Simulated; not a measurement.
# Zn2CaSb2, PBE: a self-consistent calculation at fixed positions

Program: an electronic-structure code (development build), plane waves with its own PAW datasets. The cell matches entry 7221359 of the Crystallography Open Database, at 0.997 times its volume per atom.

## Input

Lengths are in Å, energies in eV and positions fractional. Keys for the starting density, mixing and convergence are left out.

```yaml
crystal:
  lattice:
    - [4.436698, 0.0, 0.0]
    - [-2.218349, 3.842295, 0.0]
    - [0.0, 0.0, 7.45677]
  atoms:
    - { symbol: Zn, position: [0.3333, 0.6667, 0.6307] }
    - { symbol: Zn, position: [0.6667, 0.3333, 0.3693] }
    - { symbol: Ca, position: [0.0, 0.0, 0.0] }
    - { symbol: Sb, position: [0.3333, 0.6667, 0.2571] }
    - { symbol: Sb, position: [0.6667, 0.3333, 0.7429] }
kpoints:
  mp_grid: { grid: [5, 5, 3], shift: [0.0, 0.0, 0.0] }
magnetization:
  spin_polarized: false
scf:
  occupations: { method: fermi_dirac }
  lower_state_search: "off"
hamiltonian:
  pseudopotentials: { kind: paw }
  xc: pbe
basis:
  ecutwfc: 420
```

## Result

- Free energy: -21426.0965 eV per cell, -4285.2193 eV per atom (its zero depends on the PAW datasets)
- Energy extrapolated to zero smearing: -21426.0891 eV per cell
- Valence electrons: 64
- k-points at the start of the run: 24
- Spin: not polarised

Electrons near each atom are the smooth valence density's integral over a sphere (radii in Å: Zn 1.40, Ca 1.40, Sb 1.40). The spheres may overlap, only waves up to 11 Å⁻¹ are summed, and the values aren't ionic charges.

| Atom | Electrons |
|---|---|
| Zn 1 | 11.21 |
| Zn 2 | 11.21 |
| Ca 3 | 8.43 |
| Sb 4 | 13.27 |
| Sb 5 | 13.27 |

Long-wave Fourier components of the smooth valence density, as its integral over the cell times exp(-iG·r), in electrons:

| h k l | d, Å | Re | Im |
|---|---|---|---|
| 0 0 1 | 7.457 | -7.65 | 0.00 |
| 1 0 0 | 3.842 | -13.5 | 0.00 |
| 0 1 0 | 3.842 | -13.5 | 0.00 |
| 1 -1 0 | 3.842 | -13.5 | 0.00 |
| 0 0 2 | 3.728 | -15.7 | 0.00 |
| 0 1 1 | 3.416 | 18.3 | 0.00 |
| 0 1 -1 | 3.416 | 7.02 | 0.00 |
| 1 0 1 | 3.416 | 7.02 | 0.00 |
| 1 0 -1 | 3.416 | 18.3 | 0.00 |
| 1 -1 1 | 3.416 | 18.3 | 0.00 |
| 1 -1 -1 | 3.416 | 7.03 | 0.00 |
| 0 1 2 | 2.676 | 26.0 | 0.00 |
| 0 1 -2 | 2.676 | 1.26 | 0.00 |
| 1 0 2 | 2.676 | 1.26 | 0.00 |

This state isn't known to be the ground state.
